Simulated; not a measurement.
# Pt2, PBE: a self-consistent calculation at fixed positions

Program: an electronic-structure code (development build), plane waves with its own PAW datasets. The system is an isolated atom, molecule or cluster in a periodic box.

## Input

Lengths are in Å, energies in eV and positions fractional. Keys for the starting density, mixing and convergence are left out.

```yaml
crystal:
  lattice:
    - [14.857946, 0.0, 0.0]
    - [0.0, 11.234854, 0.0]
    - [0.0, 0.0, 12.165031]
  atoms:
    - { symbol: Pt, position: [0.78377, 0.641727, 0.76944] }
    - { symbol: Pt, position: [0.575941, 0.749917, 0.806849] }
kpoints:
  mp_grid: { grid: [1, 1, 1], shift: [0.0, 0.0, 0.0] }
magnetization:
  spin_polarized: false
scf:
  occupations: { method: fermi_dirac }
  lower_state_search: "off"
hamiltonian:
  pseudopotentials: { kind: paw }
  xc: pbe
basis:
  ecutwfc: 420
```

## Result

- Free energy: -25036.2993 eV per cell, -12518.1497 eV per atom (its zero depends on the PAW datasets)
- Energy extrapolated to zero smearing: -25036.0007 eV per cell
- Valence electrons: 36
- k-points at the start of the run: 1
- Spin: not polarised

Electrons near each atom are the smooth valence density's integral over a sphere (radii in Å: Pt 1.40). The spheres may overlap, only waves up to 11 Å⁻¹ are summed, and the values aren't ionic charges.

| Atom | Electrons |
|---|---|
| Pt 1 | 16.44 |
| Pt 2 | 16.44 |

Long-wave Fourier components of the smooth valence density, as its integral over the cell times exp(-iG·r), in electrons:

| h k l | d, Å | Re | Im |
|---|---|---|---|
| 1 0 0 | 14.858 | -11.9 | 25.3 |
| 0 0 1 | 12.165 | 8.19 | 33.5 |
| 0 1 0 | 11.235 | -10.9 | 30.7 |
| 1 0 1 | 9.413 | -28.7 | -5.84 |
| 1 0 -1 | 9.413 | 19.0 | 15.4 |
| 1 1 0 | 8.961 | -22.8 | -22.6 |
| 1 -1 0 | 8.961 | 18.5 | 1.86 |
| 0 1 1 | 8.254 | -29.8 | -3.01 |
| 0 1 -1 | 8.254 | 27.2 | 17.8 |
| 2 0 0 | 7.429 | -5.60 | -6.80 |
| 1 1 1 | 7.215 | 16.5 | -27.4 |
| 1 1 -1 | 7.215 | -25.3 | 15.5 |
| 1 -1 1 | 7.215 | 2.92 | 20.8 |
| 1 -1 -1 | 7.215 | 4.89 | -13.8 |

This state isn't known to be the ground state.
